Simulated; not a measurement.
# I3O3, PBE: a self-consistent calculation at fixed positions

Program: an electronic-structure code (development build), plane waves with its own PAW datasets. The system is an isolated atom, molecule or cluster in a periodic box.

## Input

Lengths are in Å, energies in eV and positions fractional. Keys for the starting density, mixing and convergence are left out.

```yaml
crystal:
  lattice:
    - [16.284415, 0.0, 0.0]
    - [0.0, 16.284415, 0.0]
    - [0.0, 0.0, 16.284415]
  atoms:
    - { symbol: I, position: [0.5, 0.5, 0.5] }
    - { symbol: I, position: [0.66049912, 0.5, 0.5] }
    - { symbol: I, position: [0.41975044, 0.638996316, 0.5] }
    - { symbol: O, position: [0.440226005, 0.396468404, 0.5] }
    - { symbol: O, position: [0.5, 0.5, 0.61954799] }
    - { symbol: O, position: [0.5, 0.5, 0.38045201] }
kpoints:
  mp_grid: { grid: [1, 1, 1], shift: [0.0, 0.0, 0.0] }
magnetization:
  spin_polarized: true
scf:
  occupations: { method: fermi_dirac, width: 0.0754 }
hamiltonian:
  pseudopotentials: { kind: paw }
  xc: pbe
basis:
  ecutwfc: 420
```

## Result

- Free energy: -24229.3863 eV per cell, -4038.2311 eV per atom (its zero depends on the PAW datasets)
- Energy extrapolated to zero smearing: -24229.3609 eV per cell
- Valence electrons: 69
- k-points at the start of the run: 1
- Spin: collinear
- Total spin moment of the cell: about -1.0 μB

Electrons near each atom are the smooth valence density's integral over a sphere (radii in Å: I 1.40, O 0.95). The spheres may overlap, only waves up to 11 Å⁻¹ are summed, and the values aren't ionic charges. The spin moments are the program's own, from other spheres that don't overlap.

| Atom | Electrons | Spin moment, μB |
|---|---|---|
| I 1 | 15.53 | 0.01 |
| I 2 | 15.05 | -0.01 |
| I 3 | 15.05 | -0.01 |
| O 4 | 5.42 | -0.36 |
| O 5 | 5.46 | -0.24 |
| O 6 | 5.46 | -0.24 |

Long-wave Fourier components of the smooth valence density, as its integral over the cell times exp(-iG·r), in electrons:

| h k l | d, Å | Re | Im |
|---|---|---|---|
| 0 0 1 | 16.284 | -64.3 | 0.00 |
| 0 1 0 | 16.284 | -60.5 | 8.95 |
| 1 0 0 | 16.284 | -57.5 | 3.76 |
| 0 1 1 | 11.515 | 56.1 | -8.73 |
| 0 1 -1 | 11.515 | 56.1 | -8.73 |
| 1 0 1 | 11.515 | 53.2 | -3.67 |
| 1 0 -1 | 11.515 | 53.2 | -3.67 |
| 1 1 0 | 11.515 | 54.9 | -14.3 |
| 1 -1 0 | 11.515 | 45.6 | 0.58 |
| 1 1 1 | 9.402 | -50.6 | 14.0 |
| 1 1 -1 | 9.402 | -50.6 | 14.0 |
| 1 -1 1 | 9.402 | -41.6 | -0.56 |
| 1 -1 -1 | 9.402 | -41.6 | -0.56 |
| 0 0 2 | 8.142 | 52.8 | 0.00 |

This state isn't known to be the ground state.
